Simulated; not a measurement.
# Sc5Pd4B6, r2SCAN: a self-consistent calculation at fixed positions

Program: an electronic-structure code (development build), plane waves with its own PAW datasets. The cell is a known structure type with other elements put in, at an estimated volume. It was generated, and needn't be a real material.

## Input

Lengths are in Å, energies in eV and positions fractional. Keys for the starting density, mixing and convergence are left out.

```yaml
crystal:
  lattice:
    - [-1.845032, 4.388974, 6.105257]
    - [3.690064, 0.0, 0.0]
    - [1.845032, 4.388974, -6.105257]
  atoms:
    - { symbol: Sc, position: [0.0, 0.0, 0.0] }
    - { symbol: Sc, position: [0.27248, 0.27248, 0.72752] }
    - { symbol: Sc, position: [0.72752, 0.72752, 0.27248] }
    - { symbol: Sc, position: [0.6719, 0.5, 0.6719] }
    - { symbol: Sc, position: [0.3281, 0.5, 0.3281] }
    - { symbol: Pd, position: [0.43572, 0.16844, 0.09884] }
    - { symbol: Pd, position: [0.90116, 0.16844, 0.56428] }
    - { symbol: Pd, position: [0.56428, 0.83156, 0.90116] }
    - { symbol: Pd, position: [0.09884, 0.83156, 0.43572] }
    - { symbol: B, position: [0.72997, 0.35364, 0.02269] }
    - { symbol: B, position: [0.97731, 0.35364, 0.27003] }
    - { symbol: B, position: [0.27003, 0.64636, 0.97731] }
    - { symbol: B, position: [0.02269, 0.64636, 0.72997] }
    - { symbol: B, position: [0.41114, 0.91114, 0.58886] }
    - { symbol: B, position: [0.58886, 0.08886, 0.41114] }
kpoints:
  mp_grid: { grid: [3, 5, 3], shift: [0.5, 0.0, 0.5] }
magnetization:
  spin_polarized: false
scf:
  occupations: { method: cold, width: 0.0195 }
  lower_state_search: "off"
hamiltonian:
  pseudopotentials: { kind: paw }
  xc: r2scan
basis:
  ecutwfc: 500
```

## Result

- Free energy: -39592.6708 eV per cell, -2639.5114 eV per atom (its zero depends on the PAW datasets)
- Energy extrapolated to zero smearing: -39592.6713 eV per cell
- Valence electrons: 145
- k-points at the start of the run: 16
- Spin: not polarised

Electrons near each atom are the smooth valence density's integral over a sphere (radii in Å: Sc 1.40, Pd 1.40, B 1.15). The spheres may overlap, only waves up to 11 Å⁻¹ are summed, and the values aren't ionic charges.

| Atom | Electrons |
|---|---|
| Sc 1 | 9.36 |
| Sc 2 | 9.79 |
| Sc 3 | 9.79 |
| Sc 4 | 9.71 |
| Sc 5 | 9.71 |
| Pd 6 | 17.71 |
| Pd 7 | 17.71 |
| Pd 8 | 17.71 |
| Pd 9 | 17.71 |
| B 10 | 2.67 |
| B 11 | 2.67 |
| B 12 | 2.67 |
| B 13 | 2.67 |
| B 14 | 2.78 |
| B 15 | 2.78 |

Long-wave Fourier components of the smooth valence density, as its integral over the cell times exp(-iG·r), in electrons:

| h k l | d, Å | Re | Im |
|---|---|---|---|
| 0 0 1 | 7.127 | -5.70 | 0.00 |
| 1 0 0 | 7.127 | -5.70 | 0.00 |
| 1 0 -1 | 6.105 | -23.7 | 0.00 |
| 1 0 1 | 4.389 | -36.9 | 0.00 |
| 1 0 -2 | 3.692 | 7.92 | 0.00 |
| 2 0 -1 | 3.692 | 7.92 | 0.00 |
| 0 0 2 | 3.564 | 13.3 | 0.00 |
| 2 0 0 | 3.564 | 13.3 | 0.00 |
| 0 1 0 | 3.532 | 15.1 | 0.00 |
| 1 -1 -1 | 3.532 | 15.1 | 0.00 |
| 0 1 1 | 3.402 | 14.0 | 0.00 |
| 1 -1 0 | 3.402 | 14.0 | 0.00 |
| 2 0 -2 | 3.053 | 1.53 | 0.00 |
| 0 1 -1 | 2.972 | 2.45 | 0.00 |

This state isn't known to be the ground state.
